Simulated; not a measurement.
# HgSnAu2S4, PBE: a self-consistent calculation at fixed positions

Program: an electronic-structure code (development build), plane waves with its own PAW datasets. The cell is a known structure type with other elements put in, then strained and with its atoms displaced. It was generated, and needn't be a real material.

## Input

Lengths are in Å, energies in eV and positions fractional. Keys for the starting density, mixing and convergence are left out.

```yaml
crystal:
  lattice:
    - [-0.015875, 5.848262, 0.002348]
    - [5.798074, -0.015875, 0.041083]
    - [2.851119, 2.913908, -5.727601]
  atoms:
    - { symbol: Hg, position: [0.033336, 0.980263, 0.994404] }
    - { symbol: Sn, position: [0.521485, 0.490488, 0.984288] }
    - { symbol: Au, position: [0.225372, 0.820643, 0.498201] }
    - { symbol: Au, position: [0.758821, 0.219832, 0.542608] }
    - { symbol: S, position: [0.634024, 0.658701, 0.22311] }
    - { symbol: S, position: [0.405589, 0.895785, 0.70674] }
    - { symbol: S, position: [0.120567, 0.110273, 0.258417] }
    - { symbol: S, position: [0.858945, 0.403666, 0.702337] }
kpoints:
  mp_grid: { grid: [4, 4, 3], shift: [0.0, 0.5, 0.0] }
magnetization:
  spin_polarized: false
scf:
  occupations: { method: fermi_dirac }
  lower_state_search: "off"
hamiltonian:
  pseudopotentials: { kind: paw }
  xc: pbe
basis:
  ecutwfc: 420
```

## Result

- Free energy: -49743.7555 eV per cell, -6217.9694 eV per atom (its zero depends on the PAW datasets)
- Energy extrapolated to zero smearing: -49743.7425 eV per cell
- Valence electrons: 96
- k-points at the start of the run: 24
- Spin: not polarised

Electrons near each atom are the smooth valence density's integral over a sphere (radii in Å: Hg 1.40, Sn 1.40, Au 1.40, S 1.32). The spheres may overlap, only waves up to 11 Å⁻¹ are summed, and the values aren't ionic charges.

| Atom | Electrons |
|---|---|
| Hg 1 | 18.63 |
| Sn 2 | 12.19 |
| Au 3 | 18.09 |
| Au 4 | 18.20 |
| S 5 | 5.25 |
| S 6 | 5.54 |
| S 7 | 5.59 |
| S 8 | 5.76 |

Long-wave Fourier components of the smooth valence density, as its integral over the cell times exp(-iG·r), in electrons:

| h k l | d, Å | Re | Im |
|---|---|---|---|
| 0 0 1 | 5.749 | -5.59 | 5.60 |
| 1 0 0 | 5.215 | 8.03 | -0.49 |
| 1 0 1 | 5.211 | -3.57 | -2.64 |
| 0 1 0 | 5.206 | 16.2 | 1.29 |
| 0 1 1 | 5.148 | 0.38 | 2.00 |
| 1 -1 0 | 4.129 | -1.65 | -12.1 |
| 1 1 1 | 4.106 | -3.18 | 6.17 |
| 1 -1 1 | 3.368 | 46.4 | -15.3 |
| 1 1 0 | 3.358 | 45.6 | -15.9 |
| 1 -1 -1 | 3.339 | 45.4 | 12.1 |
| 1 1 2 | 3.325 | 43.7 | 4.28 |
| 0 1 -1 | 3.218 | -7.04 | 2.72 |
| 1 0 -1 | 3.207 | 5.47 | -0.10 |
| 1 0 2 | 3.204 | 15.2 | -3.80 |

This state isn't known to be the ground state.
